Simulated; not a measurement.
# Y4Ge4Ti4, r2SCAN: a self-consistent calculation at fixed positions

Program: an electronic-structure code (development build), plane waves with its own PAW datasets. The cell is a slab in vacuum. It was generated, and needn't be a real material.

## Input

Lengths are in Å, energies in eV and positions fractional. Keys for the starting density, mixing and convergence are left out.

```yaml
crystal:
  lattice:
    - [4.021819, 0.0, 0.0]
    - [-0.006206, 7.525464, 0.0]
    - [0.0, 0.0, 19.891515]
  atoms:
    - { symbol: "Y", position: [0.256103, 0.652631, 0.1487] }
    - { symbol: "Y", position: [0.260008, 0.651422, 0.358389] }
    - { symbol: "Y", position: [0.702673, 0.336445, 0.056937] }
    - { symbol: "Y", position: [0.760954, 0.339894, 0.261685] }
    - { symbol: Ge, position: [0.266916, 0.263395, 0.150673] }
    - { symbol: Ge, position: [0.209939, 0.252729, 0.350751] }
    - { symbol: Ge, position: [0.793968, 0.709246, 0.04627] }
    - { symbol: Ge, position: [0.79287, 0.787929, 0.257068] }
    - { symbol: Ti, position: [0.26571, 0.009928, 0.057955] }
    - { symbol: Ti, position: [0.327846, 0.987564, 0.253426] }
    - { symbol: Ti, position: [0.809631, 4.5e-05, 0.151887] }
    - { symbol: Ti, position: [0.728359, 0.987625, 0.350801] }
kpoints:
  mp_grid: { grid: [5, 3, 1], shift: [0.0, 0.0, 0.0] }
magnetization:
  spin_polarized: false
scf:
  occupations: { method: fermi_dirac }
  lower_state_search: "off"
hamiltonian:
  pseudopotentials: { kind: paw }
  xc: r2scan
basis:
  ecutwfc: 500
```

## Result

- Free energy: -42668.9682 eV per cell, -3555.7473 eV per atom (its zero depends on the PAW datasets)
- Energy extrapolated to zero smearing: -42668.7536 eV per cell
- Valence electrons: 148
- k-points at the start of the run: 8
- Spin: not polarised

Electrons near each atom are the smooth valence density's integral over a sphere (radii in Å: Y 1.40, Ge 1.40, Ti 1.40). The spheres may overlap, only waves up to 11 Å⁻¹ are summed, and the values aren't ionic charges.

| Atom | Electrons |
|---|---|
| Y 1 | 8.90 |
| Y 2 | 8.80 |
| Y 3 | 8.95 |
| Y 4 | 8.94 |
| Ge 5 | 13.28 |
| Ge 6 | 13.07 |
| Ge 7 | 12.91 |
| Ge 8 | 13.42 |
| Ti 9 | 10.72 |
| Ti 10 | 11.06 |
| Ti 11 | 10.93 |
| Ti 12 | 10.84 |

Long-wave Fourier components of the smooth valence density, as the integral over the cell of the density times exp(-iG·r), in electrons:

| h k l | d, Å | Re | Im |
|---|---|---|---|
| 0 0 1 | 19.892 | 32.1 | -107 |
| 0 0 2 | 9.946 | -28.1 | -18.1 |
| 0 1 0 | 7.526 | 21.2 | -0.38 |
| 0 1 1 | 7.039 | -0.27 | -14.4 |
| 0 1 -1 | 7.039 | 4.13 | 21.6 |
| 0 0 3 | 6.630 | 21.1 | -16.5 |
| 0 1 2 | 6.001 | -10.1 | 0.94 |
| 0 1 -2 | 6.001 | -11.2 | 3.74 |
| 0 1 3 | 4.975 | -4.36 | 8.54 |
| 0 1 -3 | 4.975 | 7.06 | 0.77 |
| 0 0 4 | 4.973 | -13.1 | -32.3 |
| 0 1 4 | 4.149 | 4.56 | 13.7 |
| 0 1 -4 | 4.149 | -2.56 | 20.5 |
| 1 0 0 | 4.022 | 2.52 | -0.23 |

This state isn't known to be the ground state.
